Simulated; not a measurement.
# W6Mg6, PBE: a self-consistent calculation at fixed positions

Program: an electronic-structure code (development build), plane waves with its own PAW datasets. The cell is a slab in vacuum. It was generated, and needn't be a real material.

## Input

Lengths are in Å, energies in eV and positions fractional. Keys for the starting density, mixing and convergence are left out.

```yaml
crystal:
  lattice:
    - [4.989567, 0.0, 0.0]
    - [-0.085682, -7.408553, 0.0]
    - [0.0, 0.0, 25.67876045]
  atoms:
    - { symbol: W, position: [0.190699, 0.894823, 0.38512733] }
    - { symbol: W, position: [0.209579, 0.496295, 0.52211026] }
    - { symbol: W, position: [0.151261, 0.081439, 0.66898714] }
    - { symbol: W, position: [0.746795, 0.680845, 0.33101286] }
    - { symbol: W, position: [0.691032, 0.283428, 0.47596348] }
    - { symbol: W, position: [0.654922, 0.897082, 0.6126322] }
    - { symbol: Mg, position: [0.231563, 0.41591, 0.38384575] }
    - { symbol: Mg, position: [0.18036, 0.997954, 0.52462329] }
    - { symbol: Mg, position: [0.138372, 0.607822, 0.66763495] }
    - { symbol: Mg, position: [0.745159, 0.191306, 0.33363816] }
    - { symbol: Mg, position: [0.671423, 0.796697, 0.46714494] }
    - { symbol: Mg, position: [0.675628, 0.394389, 0.61340186] }
kpoints:
  mp_grid: { grid: [4, 3, 1], shift: [0.0, 0.0, 0.0] }
magnetization:
  spin_polarized: false
scf:
  occupations: { method: fermi_dirac, width: 0.0133 }
  lower_state_search: "off"
hamiltonian:
  pseudopotentials: { kind: paw }
  xc: pbe
efield:
  axis: 3
  dipole_correction: true
basis:
  ecutwfc: 420
```

## Result

- Free energy: -73816.5265 eV per cell, -6151.3772 eV per atom (its zero depends on the PAW datasets)
- Energy extrapolated to zero smearing: -73816.5210 eV per cell
- Valence electrons: 144
- k-points at the start of the run: 7
- Spin: not polarised

Electrons near each atom are the smooth valence density's integral over a sphere (radii in Å: W 1.40, Mg 1.40). The spheres may overlap, only waves up to 11 Å⁻¹ are summed, and the values aren't ionic charges.

| Atom | Electrons |
|---|---|
| W 1 | 11.76 |
| W 2 | 11.75 |
| W 3 | 11.78 |
| W 4 | 11.79 |
| W 5 | 11.75 |
| W 6 | 11.74 |
| Mg 7 | 8.63 |
| Mg 8 | 8.63 |
| Mg 9 | 8.62 |
| Mg 10 | 8.62 |
| Mg 11 | 8.64 |
| Mg 12 | 8.62 |

Long-wave Fourier components of the smooth valence density, as its integral over the cell times exp(-iG·r), in electrons:

| h k l | d, Å | Re | Im |
|---|---|---|---|
| 0 0 1 | 25.679 | -106 | -0.91 |
| 0 0 2 | 12.839 | 26.4 | 1.43 |
| 0 0 3 | 8.560 | 29.4 | -1.33 |
| 0 1 0 | 7.409 | 3.24 | 3.75 |
| 0 1 1 | 7.118 | 2.30 | 3.79 |
| 0 1 -1 | 7.118 | -4.63 | -6.15 |
| 0 0 4 | 6.420 | -26.7 | 0.78 |
| 0 1 2 | 6.417 | -6.49 | -8.51 |
| 0 1 -2 | 6.417 | 0.18 | 0.19 |
| 0 1 3 | 5.602 | 6.52 | 6.77 |
| 0 1 -3 | 5.602 | 5.63 | 8.59 |
| 0 0 5 | 5.136 | -12.5 | -0.34 |
| 1 0 0 | 4.989 | 4.64 | 1.40 |
| 1 0 1 | 4.898 | 12.1 | 3.05 |

This state isn't known to be the ground state.
